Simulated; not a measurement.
# YPd2Sn, PBE: a self-consistent calculation at fixed positions

Program: an electronic-structure code (development build), plane waves with its own PAW datasets. The cell matches entry 1523933 of the Crystallography Open Database, at 0.984 times its volume per atom.

## Input

Lengths are in Å, energies in eV and positions fractional. Keys for the starting density, mixing and convergence are left out.

```yaml
crystal:
  lattice:
    - [0.0, 3.341931, 3.341931]
    - [3.341931, 0.0, 3.341931]
    - [3.341931, 3.341931, 0.0]
  atoms:
    - { symbol: "Y", position: [0.5, 0.5, 0.5] }
    - { symbol: Pd, position: [0.25, 0.25, 0.25] }
    - { symbol: Pd, position: [0.75, 0.75, 0.75] }
    - { symbol: Sn, position: [0.0, 0.0, 0.0] }
kpoints:
  mp_grid: { grid: [5, 5, 5], shift: [0.0, 0.0, 0.0] }
magnetization:
  spin_polarized: false
scf:
  occupations: { method: fermi_dirac }
  lower_state_search: "off"
hamiltonian:
  pseudopotentials: { kind: paw }
  xc: pbe
basis:
  ecutwfc: 420
```

## Result

- Free energy: -23821.9867 eV per cell, -5955.4967 eV per atom (its zero depends on the PAW datasets)
- Energy extrapolated to zero smearing: -23821.9507 eV per cell
- Valence electrons: 61
- k-points at the start of the run: 10
- Spin: not polarised

Electrons near each atom are the smooth valence density's integral over a sphere (radii in Å: Y 1.40, Pd 1.40, Sn 1.40). The spheres may overlap, only waves up to 11 Å⁻¹ are summed, and the values aren't ionic charges.

| Atom | Electrons |
|---|---|
| Y 1 | 9.01 |
| Pd 2 | 17.37 |
| Pd 3 | 17.37 |
| Sn 4 | 12.33 |

Long-wave Fourier components of the smooth valence density, as its integral over the cell times exp(-iG·r), in electrons:

| h k l | d, Å | Re | Im |
|---|---|---|---|
| 0 1 0 | 3.859 | 3.08 | 0.00 |
| 1 0 0 | 3.859 | 3.08 | 0.00 |
| 1 1 1 | 3.859 | 3.08 | 0.00 |
| 0 0 1 | 3.859 | 3.08 | 0.00 |
| 0 1 1 | 3.342 | -10.5 | 0.00 |
| 1 0 1 | 3.342 | -10.5 | 0.00 |
| 1 1 0 | 3.342 | -10.5 | 0.00 |
| 1 2 1 | 2.363 | 28.6 | 0.00 |
| 2 1 1 | 2.363 | 28.6 | 0.00 |
| 0 1 -1 | 2.363 | 28.6 | 0.00 |
| 1 0 -1 | 2.363 | 28.6 | 0.00 |
| 1 1 2 | 2.363 | 28.6 | 0.00 |
| 1 -1 0 | 2.363 | 28.6 | 0.00 |
| 1 2 2 | 2.015 | 2.38 | 0.00 |

This state isn't known to be the ground state.
